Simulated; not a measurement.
# Sn2Ni6, PBE: a self-consistent calculation at fixed positions

Program: an electronic-structure code (development build), plane waves with its own PAW datasets. The cell is a known structure type with other elements put in, then strained and with its atoms displaced. It was generated, and needn't be a real material.

## Input

Lengths are in Å, energies in eV and positions fractional. Keys for the starting density, mixing and convergence are left out.

```yaml
crystal:
  lattice:
    - [5.476432, -0.102747, -0.029159]
    - [-2.827198, 4.713041, 0.038255]
    - [-0.0234, 0.021939, 4.501181]
  atoms:
    - { symbol: Sn, position: [0.297731, 0.68182, 0.323388] }
    - { symbol: Sn, position: [0.653268, 0.368888, 0.733055] }
    - { symbol: Ni, position: [0.907006, 0.696376, 0.218861] }
    - { symbol: Ni, position: [0.09199, 0.8136, 0.739804] }
    - { symbol: Ni, position: [0.387936, 0.199508, 0.294931] }
    - { symbol: Ni, position: [0.121669, 0.278017, 0.781404] }
    - { symbol: Ni, position: [0.836667, 0.201124, 0.284205] }
    - { symbol: Ni, position: [0.642043, 0.815406, 0.707835] }
kpoints:
  mp_grid: { grid: [4, 4, 4], shift: [0.5, 0.0, 0.0] }
magnetization:
  spin_polarized: false
scf:
  occupations: { method: gaussian, width: 0.154 }
  lower_state_search: "off"
hamiltonian:
  pseudopotentials: { kind: paw }
  xc: pbe
basis:
  ecutwfc: 420
```

## Result

- Free energy: -47085.2203 eV per cell, -5885.6525 eV per atom (its zero depends on the PAW datasets)
- Energy extrapolated to zero smearing: -47085.1886 eV per cell
- Valence electrons: 136
- k-points at the start of the run: 32
- Spin: not polarised

Electrons near each atom are the smooth valence density's integral over a sphere (radii in Å: Sn 1.40, Ni 1.38). The spheres may overlap, only waves up to 11 Å⁻¹ are summed, and the values aren't ionic charges.

| Atom | Electrons |
|---|---|
| Sn 1 | 12.63 |
| Sn 2 | 12.57 |
| Ni 3 | 17.89 |
| Ni 4 | 17.90 |
| Ni 5 | 17.71 |
| Ni 6 | 17.51 |
| Ni 7 | 17.66 |
| Ni 8 | 17.69 |

Long-wave Fourier components of the smooth valence density, as its integral over the cell times exp(-iG·r), in electrons:

| h k l | d, Å | Re | Im |
|---|---|---|---|
| 1 -1 0 | 4.799 | 2.32 | -9.99 |
| 0 1 0 | 4.659 | 2.39 | 0.24 |
| 1 0 0 | 4.643 | 14.8 | 3.31 |
| 0 0 1 | 4.501 | -12.7 | 1.44 |
| 1 -1 -1 | 3.306 | 16.0 | -19.3 |
| 1 -1 1 | 3.260 | -7.53 | 13.1 |
| 0 1 1 | 3.253 | -14.6 | 1.44 |
| 1 0 -1 | 3.238 | 6.18 | -2.13 |
| 1 0 1 | 3.226 | 11.8 | 2.33 |
| 0 1 -1 | 3.221 | 8.30 | -2.60 |
| 1 -2 0 | 2.746 | -10.1 | 5.16 |
| 2 -1 0 | 2.737 | -10.4 | -7.52 |
| 1 1 0 | 2.659 | -6.28 | 7.61 |
| 2 -2 0 | 2.400 | -48.6 | -4.49 |

This state isn't known to be the ground state.
